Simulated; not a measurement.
# CoFeSb4, r2SCAN: a self-consistent calculation at fixed positions

Program: an electronic-structure code (development build), plane waves with its own PAW datasets. The cell is a crystal's, with a point defect. It was generated, and needn't be a real material.

## Input

Lengths are in Å, energies in eV and positions fractional. Keys for the starting density, mixing and convergence are left out.

```yaml
crystal:
  lattice:
    - [5.728199, -0.006398, -0.017303]
    - [-0.007171, 6.415043, 0.042166]
    - [-0.009485, 0.020622, 3.131686]
  atoms:
    - { symbol: Co, position: [0.990169, 0.997406, 0.018003] }
    - { symbol: Fe, position: [0.50807, 0.502344, 0.51011] }
    - { symbol: Sb, position: [0.21157, 0.3396, 0.990177] }
    - { symbol: Sb, position: [0.817388, 0.636027, 0.028663] }
    - { symbol: Sb, position: [0.321452, 0.845014, 0.50025] }
    - { symbol: Sb, position: [0.651803, 0.151803, 0.514666] }
kpoints:
  mp_grid: { grid: [3, 3, 6], shift: [0.0, 0.0, 0.0] }
magnetization:
  spin_polarized: false
scf:
  occupations: { method: tetrahedron }
  lower_state_search: "off"
hamiltonian:
  pseudopotentials: { kind: paw }
  xc: r2scan
basis:
  ecutwfc: 500
```

## Result

- Free energy: -35612.9988 eV per cell, -5935.4998 eV per atom (its zero depends on the PAW datasets)
- Valence electrons: 93
- k-points at the start of the run: 28
- Spin: not polarised

Electrons near each atom are the smooth valence density's integral over a sphere (radii in Å: Co 1.39, Fe 1.40, Sb 1.40). The spheres may overlap, only waves up to 11 Å⁻¹ are summed, and the values aren't ionic charges.

| Atom | Electrons |
|---|---|
| Co 1 | 16.81 |
| Fe 2 | 16.30 |
| Sb 3 | 13.26 |
| Sb 4 | 13.27 |
| Sb 5 | 13.29 |
| Sb 6 | 13.31 |

Long-wave Fourier components of the smooth valence density, as its integral over the cell times exp(-iG·r), in electrons:

| h k l | d, Å | Re | Im |
|---|---|---|---|
| 0 1 0 | 6.415 | 0.39 | -0.56 |
| 1 0 0 | 5.728 | -3.52 | -0.11 |
| 1 -1 0 | 4.277 | 18.2 | -3.57 |
| 1 1 0 | 4.268 | 16.0 | 1.43 |
| 0 2 0 | 3.207 | 13.2 | -0.86 |
| 0 0 1 | 3.131 | 0.90 | -0.93 |
| 2 0 0 | 2.864 | 2.06 | 1.41 |
| 0 1 1 | 2.829 | 5.94 | -1.86 |
| 1 -2 0 | 2.801 | -25.5 | 3.93 |
| 0 1 -1 | 2.800 | 1.56 | -0.01 |
| 1 2 0 | 2.796 | 30.9 | 4.56 |
| 1 0 -1 | 2.755 | 35.4 | 3.31 |
| 1 0 1 | 2.741 | 37.8 | -2.68 |
| 2 -1 0 | 2.617 | 22.7 | -0.62 |

This state isn't known to be the ground state.
